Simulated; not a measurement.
# CdF2, r2SCAN with spin-orbit coupling: a self-consistent calculation at fixed positions

Program: an electronic-structure code (development build), plane waves with its own PAW datasets. The cell is strained, with displaced atoms. It was generated, and needn't be a real material.

## Input

Lengths are in Å, energies in eV and positions fractional. Keys for the starting density, mixing and convergence are left out.

```yaml
crystal:
  lattice:
    - [-0.013662, 2.652204, 2.654876]
    - [2.649385, -0.004094, 2.645308]
    - [2.655541, 2.648791, -0.01025]
  atoms:
    - { symbol: Cd, position: [0.98398, 0.995541, 0.006442] }
    - { symbol: F, position: [0.259549, 0.24323, 0.270043] }
    - { symbol: F, position: [0.744042, 0.737943, 0.754147] }
kpoints:
  mp_grid: { grid: [6, 6, 6], shift: [0.5, 0.0, 0.5] }
magnetization:
  noncollinear: true
  spin_orbit: true
scf:
  occupations: { method: fermi_dirac, width: 0.0197 }
hamiltonian:
  pseudopotentials: { kind: paw_fr }
  xc: r2scan
basis:
  ecutwfc: 500
```

## Result

- Free energy: -9881.1438 eV per cell, -3293.7146 eV per atom (its zero depends on the PAW datasets)
- Energy extrapolated to zero smearing: -9881.1438 eV per cell
- Valence electrons: 34
- k-points at the start of the run: 108
- Spin: spinor wavefunctions, with every site's spin moment under 0.01 μB

Electrons near each atom are the smooth valence density's integral over a sphere (radii in Å: Cd 1.40, F 0.96). The spheres may overlap, only waves up to 11 Å⁻¹ are summed, and the values aren't ionic charges.

| Atom | Electrons |
|---|---|
| Cd 1 | 18.59 |
| F 2 | 6.75 |
| F 3 | 6.75 |

Long-wave Fourier components of the smooth valence density, as its integral over the cell times exp(-iG·r), in electrons:

| h k l | d, Å | Re | Im |
|---|---|---|---|
| 1 0 0 | 3.077 | 13.1 | 1.38 |
| 0 0 1 | 3.071 | 13.1 | -0.51 |
| 0 1 0 | 3.062 | 13.5 | 0.37 |
| 1 1 1 | 3.056 | 14.9 | 1.16 |
| 0 1 1 | 2.659 | 2.10 | 0.02 |
| 1 1 0 | 2.655 | 2.01 | 1.10 |
| 1 0 1 | 2.652 | 2.14 | 1.64 |
| 1 0 -1 | 1.886 | 16.1 | 1.71 |
| 1 -1 0 | 1.881 | 16.1 | 0.11 |
| 0 1 -1 | 1.877 | 16.0 | 1.59 |
| 2 1 1 | 1.876 | 15.8 | 1.34 |
| 1 1 2 | 1.875 | 15.9 | -0.35 |
| 1 2 1 | 1.872 | 15.9 | 1.23 |
| 1 -1 -1 | 1.607 | 6.64 | 0.77 |

This state isn't known to be the ground state.
